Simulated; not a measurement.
# CuZn15Se16, PBE: a self-consistent calculation at fixed positions

Program: an electronic-structure code (development build), plane waves with its own PAW datasets. The cell is a crystal's, with a point defect. It was generated, and needn't be a real material.

## Input

Lengths are in Å, energies in eV and positions fractional. Keys for the starting density, mixing and convergence are left out.

```yaml
crystal:
  lattice:
    - [-5.67362852, 5.67362852, 5.67362852]
    - [5.67362852, -5.67362852, 5.67362852]
    - [5.67362852, 5.67362852, -5.67362852]
  atoms:
    - { symbol: Cu, position: [0.0, 0.0, 0.0], spin: 2.0 }
    - { symbol: Zn, position: [0.0, 0.25, 0.75] }
    - { symbol: Zn, position: [0.0, 0.5, 0.5] }
    - { symbol: Zn, position: [0.0, 0.75, 0.25] }
    - { symbol: Zn, position: [0.25, 0.0, 0.75] }
    - { symbol: Zn, position: [0.25, 0.25, 0.5] }
    - { symbol: Zn, position: [0.25, 0.5, 0.25] }
    - { symbol: Zn, position: [0.25, 0.75, 0.0] }
    - { symbol: Zn, position: [0.5, 0.0, 0.5] }
    - { symbol: Zn, position: [0.5, 0.25, 0.25] }
    - { symbol: Zn, position: [0.5, 0.5, 0.0] }
    - { symbol: Zn, position: [0.5, 0.75, 0.75] }
    - { symbol: Zn, position: [0.75, 0.0, 0.25] }
    - { symbol: Zn, position: [0.75, 0.25, 0.0] }
    - { symbol: Zn, position: [0.75, 0.5, 0.75] }
    - { symbol: Zn, position: [0.75, 0.75, 0.5] }
    - { symbol: Se, position: [0.25, 0.25, 0.25] }
    - { symbol: Se, position: [0.25, 0.5, 0.0] }
    - { symbol: Se, position: [0.25, 0.75, 0.75] }
    - { symbol: Se, position: [0.25, 0.0, 0.5] }
    - { symbol: Se, position: [0.5, 0.25, 0.0] }
    - { symbol: Se, position: [0.5, 0.5, 0.75] }
    - { symbol: Se, position: [0.5, 0.75, 0.5] }
    - { symbol: Se, position: [0.5, 0.0, 0.25] }
    - { symbol: Se, position: [0.75, 0.25, 0.75] }
    - { symbol: Se, position: [0.75, 0.5, 0.5] }
    - { symbol: Se, position: [0.75, 0.75, 0.25] }
    - { symbol: Se, position: [0.75, 0.0, 0.0] }
    - { symbol: Se, position: [0.0, 0.25, 0.5] }
    - { symbol: Se, position: [0.0, 0.5, 0.25] }
    - { symbol: Se, position: [0.0, 0.75, 0.0] }
    - { symbol: Se, position: [0.0, 0.0, 0.75] }
kpoints:
  mp_grid: { grid: [3, 3, 3], shift: [0.5, 0.5, 0.5] }
magnetization:
  spin_polarized: true
scf:
  occupations: { method: fermi_dirac }
hamiltonian:
  pseudopotentials: { kind: paw }
  xc: pbe
basis:
  ecutwfc: 420
total_charge: 1
```

## Result

- Free energy: -143943.8651 eV per cell, -4498.2458 eV per atom (its zero depends on the PAW datasets)
- Energy extrapolated to zero smearing: -143943.7165 eV per cell
- Valence electrons: 454
- k-points at the start of the run: 4
- Spin: collinear, with every site's spin moment under 0.01 μB

Electrons near each atom are the smooth valence density's integral over a sphere (radii in Å: Cu 1.40, Zn 1.40, Se 1.40). The spheres may overlap, only waves up to 11 Å⁻¹ are summed, and the values aren't ionic charges.

| Atom | Electrons |
|---|---|
| Cu 1 | 18.37 |
| Zn 2 | 11.24 |
| Zn 3 | 11.24 |
| Zn 4 | 11.24 |
| Zn 5 | 11.24 |
| Zn 6 | 11.24 |
| Zn 7 | 11.24 |
| Zn 8 | 11.24 |
| Zn 9 | 11.24 |
| Zn 10 | 11.24 |
| Zn 11 | 11.24 |
| Zn 12 | 11.24 |
| Zn 13 | 11.24 |
| Zn 14 | 11.24 |
| Zn 15 | 11.24 |
| Zn 16 | 11.24 |
| Se 17 | 15.04 |
| Se 18 | 15.08 |
| Se 19 | 15.08 |
| Se 20 | 15.08 |
| Se 21 | 15.08 |
| Se 22 | 15.08 |
| Se 23 | 15.08 |
| Se 24 | 15.08 |
| Se 25 | 15.08 |
| Se 26 | 15.08 |
| Se 27 | 15.08 |
| Se 28 | 15.04 |
| Se 29 | 15.08 |
| Se 30 | 15.08 |
| Se 31 | 15.04 |
| Se 32 | 15.04 |

Long-wave Fourier components of the smooth valence density, as its integral over the cell times exp(-iG·r), in electrons:

| h k l | d, Å | Re | Im |
|---|---|---|---|
| 0 0 1 | 8.024 | 6.92 | 0.00 |
| 0 1 0 | 8.024 | 6.92 | 0.00 |
| 0 1 -1 | 8.024 | 6.92 | 0.00 |
| 1 0 0 | 8.024 | 6.92 | 0.00 |
| 1 0 -1 | 8.024 | 6.92 | 0.00 |
| 1 -1 0 | 8.024 | 6.92 | 0.00 |
| 1 1 -1 | 5.674 | 6.81 | 0.00 |
| 1 -1 1 | 5.674 | 6.81 | 0.00 |
| 1 -1 -1 | 5.674 | 6.81 | 0.00 |
| 0 2 -1 | 4.633 | 6.69 | 0.02 |
| 1 1 0 | 4.633 | 6.69 | -0.02 |
| 1 1 -2 | 4.633 | 6.69 | -0.02 |
| 2 0 -1 | 4.633 | 6.69 | 0.02 |
| 0 1 1 | 4.633 | 6.69 | -0.02 |

This state isn't known to be the ground state.
